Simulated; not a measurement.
# Ho3NdInGe4Ni2, PBE: a self-consistent calculation at fixed positions

Program: an electronic-structure code (development build), plane waves with its own PAW datasets. The cell is a crystal's, with a point defect. It was generated, and needn't be a real material.

## Input

Lengths are in Å, energies in eV and positions fractional. Keys for the starting density, mixing and convergence are left out.

```yaml
crystal:
  lattice:
    - [-0.009524, 4.321917, -0.209789]
    - [7.943093, -2.178346, 0.052113]
    - [2.349236, 0.325237, -6.469074]
  atoms:
    - { symbol: Ho, position: [0.445142, 0.808571, 0.389672] }
    - { symbol: Ho, position: [0.583664, 0.172947, 0.612213] }
    - { symbol: Nd, position: [0.375204, 0.671577, 0.937581] }
    - { symbol: Ho, position: [0.64125, 0.296022, 0.073701] }
    - { symbol: In, position: [0.00515, 0.001301, 0.011147] }
    - { symbol: Ge, position: [0.186426, 0.402332, 0.75598] }
    - { symbol: Ge, position: [0.798617, 0.582502, 0.283774] }
    - { symbol: Ge, position: [0.086671, 0.153134, 0.32395] }
    - { symbol: Ge, position: [0.919571, 0.868622, 0.664751] }
    - { symbol: Ni, position: [0.226894, 0.419029, 0.357424] }
    - { symbol: Ni, position: [0.786332, 0.542707, 0.641629] }
kpoints:
  mp_grid: { grid: [5, 3, 3], shift: [0.0, 0.0, 0.5] }
magnetization:
  spin_polarized: false
scf:
  occupations: { method: fermi_dirac }
  lower_state_search: "off"
hamiltonian:
  pseudopotentials: { kind: paw }
  xc: pbe
basis:
  ecutwfc: 420
```

## Result

- Free energy: -75744.0035 eV per cell, -6885.8185 eV per atom (its zero depends on the PAW datasets)
- Energy extrapolated to zero smearing: -75742.7295 eV per cell
- Valence electrons: 182
- k-points at the start of the run: 23
- Spin: not polarised

Electrons near each atom are the smooth valence density's integral over a sphere (radii in Å: Ho 1.40, Nd 1.40, In 1.40, Ge 1.40, Ni 1.38). The spheres may overlap, only waves up to 11 Å⁻¹ are summed, and the values aren't ionic charges.

| Atom | Electrons |
|---|---|
| Ho 1 | 18.99 |
| Ho 2 | 18.99 |
| Nd 3 | 11.68 |
| Ho 4 | 19.12 |
| In 5 | 11.52 |
| Ge 6 | 13.13 |
| Ge 7 | 13.10 |
| Ge 8 | 13.32 |
| Ge 9 | 13.10 |
| Ni 10 | 17.84 |
| Ni 11 | 17.74 |

Long-wave Fourier components of the smooth valence density, as its integral over the cell times exp(-iG·r), in electrons:

| h k l | d, Å | Re | Im |
|---|---|---|---|
| 0 1 0 | 7.439 | -20.8 | -12.9 |
| 0 0 1 | 6.430 | -25.4 | -4.77 |
| 0 1 1 | 6.012 | -0.43 | -5.87 |
| 0 1 -1 | 4.194 | 7.40 | -7.81 |
| 1 -1 0 | 4.179 | 5.39 | -1.25 |
| 1 0 0 | 4.094 | -3.41 | 8.33 |
| 0 2 1 | 3.855 | -3.87 | 10.9 |
| 1 0 1 | 3.797 | -9.96 | 4.43 |
| 0 2 0 | 3.720 | -3.62 | 5.62 |
| 1 -1 -1 | 3.506 | -9.57 | -0.79 |
| 1 -1 1 | 3.502 | 15.0 | -7.21 |
| 0 1 2 | 3.417 | 0.89 | -6.35 |
| 1 -2 0 | 3.315 | 13.6 | -1.85 |
| 1 1 1 | 3.273 | 9.12 | 3.21 |

This state isn't known to be the ground state.
